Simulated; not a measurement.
# I2S8Lu4, r2SCAN: a self-consistent calculation at fixed positions

Program: an electronic-structure code (development build), plane waves with its own PAW datasets. The cell is a known structure type with other elements put in, at an estimated volume. It was generated, and needn't be a real material.

## Input

Lengths are in Å, energies in eV and positions fractional. Keys for the starting density, mixing and convergence are left out.

```yaml
crystal:
  lattice:
    - [0.0, 5.775535, 5.775535]
    - [5.775535, 0.0, 5.775535]
    - [5.775535, 5.775535, 0.0]
  atoms:
    - { symbol: I, position: [0.0, 0.0, 0.0] }
    - { symbol: I, position: [0.25, 0.25, 0.25] }
    - { symbol: S, position: [0.376, 0.376, 0.376] }
    - { symbol: S, position: [0.378, 0.874, 0.874] }
    - { symbol: S, position: [0.376, 0.376, 0.872] }
    - { symbol: S, position: [0.874, 0.378, 0.874] }
    - { symbol: S, position: [0.872, 0.376, 0.376] }
    - { symbol: S, position: [0.874, 0.874, 0.874] }
    - { symbol: S, position: [0.376, 0.872, 0.376] }
    - { symbol: S, position: [0.874, 0.874, 0.378] }
    - { symbol: Lu, position: [0.625, 0.625, 0.625] }
    - { symbol: Lu, position: [0.125, 0.625, 0.625] }
    - { symbol: Lu, position: [0.625, 0.625, 0.125] }
    - { symbol: Lu, position: [0.625, 0.125, 0.625] }
kpoints:
  mp_grid: { grid: [3, 3, 3], shift: [0.0, 0.0, 0.0] }
magnetization:
  spin_polarized: false
scf:
  occupations: { method: cold, width: 0.0412 }
  lower_state_search: "off"
hamiltonian:
  pseudopotentials: { kind: paw }
  xc: r2scan
basis:
  ecutwfc: 500
```

## Result

- Free energy: -81289.2857 eV per cell, -5806.3775 eV per atom (its zero depends on the PAW datasets)
- Energy extrapolated to zero smearing: -81289.2852 eV per cell
- Valence electrons: 182
- k-points at the start of the run: 4
- Spin: not polarised

Electrons near each atom are the smooth valence density's integral over a sphere (radii in Å: I 1.40, S 1.32, Lu 1.40). The spheres may overlap, only waves up to 11 Å⁻¹ are summed, and the values aren't ionic charges.

| Atom | Electrons |
|---|---|
| I 1 | 15.10 |
| I 2 | 15.10 |
| S 3 | 5.33 |
| S 4 | 5.33 |
| S 5 | 5.33 |
| S 6 | 5.33 |
| S 7 | 5.33 |
| S 8 | 5.33 |
| S 9 | 5.33 |
| S 10 | 5.33 |
| Lu 11 | 22.62 |
| Lu 12 | 22.62 |
| Lu 13 | 22.62 |
| Lu 14 | 22.62 |

Long-wave Fourier components of the smooth valence density, as its integral over the cell times exp(-iG·r), in electrons:

| h k l | d, Å | Re | Im |
|---|---|---|---|
| 0 0 1 | 6.669 | -17.3 | 17.3 |
| 0 1 0 | 6.669 | -17.3 | 17.3 |
| 1 0 0 | 6.669 | -17.3 | 17.3 |
| 1 1 1 | 6.669 | -17.3 | -17.3 |
| 0 1 -1 | 4.084 | 24.8 | 0.00 |
| 1 0 -1 | 4.084 | 24.8 | 0.00 |
| 1 1 2 | 4.084 | 24.8 | 0.00 |
| 1 2 1 | 4.084 | 24.8 | 0.00 |
| 1 -1 0 | 4.084 | 24.8 | 0.00 |
| 2 1 1 | 4.084 | 24.8 | 0.00 |
| 0 1 2 | 3.483 | 37.1 | 37.1 |
| 0 2 1 | 3.483 | 37.1 | 37.1 |
| 1 0 2 | 3.483 | 37.1 | 37.1 |
| 1 1 -1 | 3.483 | 37.1 | -37.1 |

This state isn't known to be the ground state.
